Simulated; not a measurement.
# Tl3AsS3, PBE: a self-consistent calculation at fixed positions

Program: an electronic-structure code (development build), plane waves with its own PAW datasets. The cell is strained, with displaced atoms. It was generated, and needn't be a real material.

## Input

Lengths are in Å, energies in eV and positions fractional. Keys for the starting density, mixing and convergence are left out.

```yaml
crystal:
  lattice:
    - [6.119464, 0.021791, 0.106666]
    - [-1.65244, 5.734274, 0.004951]
    - [-1.586233, -2.134848, 5.2693]
  atoms:
    - { symbol: Tl, position: [0.026282, 0.014575, 0.6098] }
    - { symbol: Tl, position: [0.612245, 0.015299, 0.025582] }
    - { symbol: Tl, position: [0.982472, 0.579276, 0.005663] }
    - { symbol: As, position: [0.456553, 0.426137, 0.431473] }
    - { symbol: S, position: [0.425478, 0.391198, 0.049915] }
    - { symbol: S, position: [0.078098, 0.455462, 0.43149] }
    - { symbol: S, position: [0.429574, 0.069196, 0.396915] }
kpoints:
  mp_grid: { grid: [3, 4, 4], shift: [0.5, 0.0, 0.0] }
magnetization:
  spin_polarized: false
scf:
  occupations: { method: fermi_dirac, width: 0.0178 }
  lower_state_search: "off"
hamiltonian:
  pseudopotentials: { kind: paw }
  xc: pbe
basis:
  ecutwfc: 420
```

## Result

- Free energy: -41896.1002 eV per cell, -5985.1572 eV per atom (its zero depends on the PAW datasets)
- Energy extrapolated to zero smearing: -41896.1002 eV per cell
- Valence electrons: 72
- k-points at the start of the run: 26
- Spin: not polarised

Electrons near each atom are the smooth valence density's integral over a sphere (radii in Å: Tl 1.40, As 1.40, S 1.32). The spheres may overlap, only waves up to 11 Å⁻¹ are summed, and the values aren't ionic charges.

| Atom | Electrons |
|---|---|
| Tl 1 | 11.18 |
| Tl 2 | 11.24 |
| Tl 3 | 11.18 |
| As 4 | 14.47 |
| S 5 | 5.42 |
| S 6 | 5.26 |
| S 7 | 5.54 |

Long-wave Fourier components of the smooth valence density, as its integral over the cell times exp(-iG·r), in electrons:

| h k l | d, Å | Re | Im |
|---|---|---|---|
| 1 0 0 | 5.503 | -4.09 | -3.63 |
| 0 1 0 | 5.338 | -3.93 | -8.90 |
| 0 0 1 | 5.309 | -2.69 | -6.94 |
| 1 -1 0 | 4.820 | 4.23 | -4.28 |
| 1 0 -1 | 4.758 | 3.64 | -0.81 |
| 0 1 -1 | 4.733 | 5.33 | -0.56 |
| 1 -1 1 | 3.606 | -23.0 | 4.85 |
| 1 1 -1 | 3.571 | -26.2 | 0.29 |
| 1 -1 -1 | 3.533 | -21.3 | -1.61 |
| 1 0 1 | 3.282 | 0.95 | 21.1 |
| 1 1 0 | 3.276 | -1.98 | 16.7 |
| 0 1 1 | 3.219 | -1.50 | 15.4 |
| 2 -1 0 | 2.923 | -9.26 | -8.98 |
| 2 0 -1 | 2.900 | -9.49 | -3.84 |

This state isn't known to be the ground state.
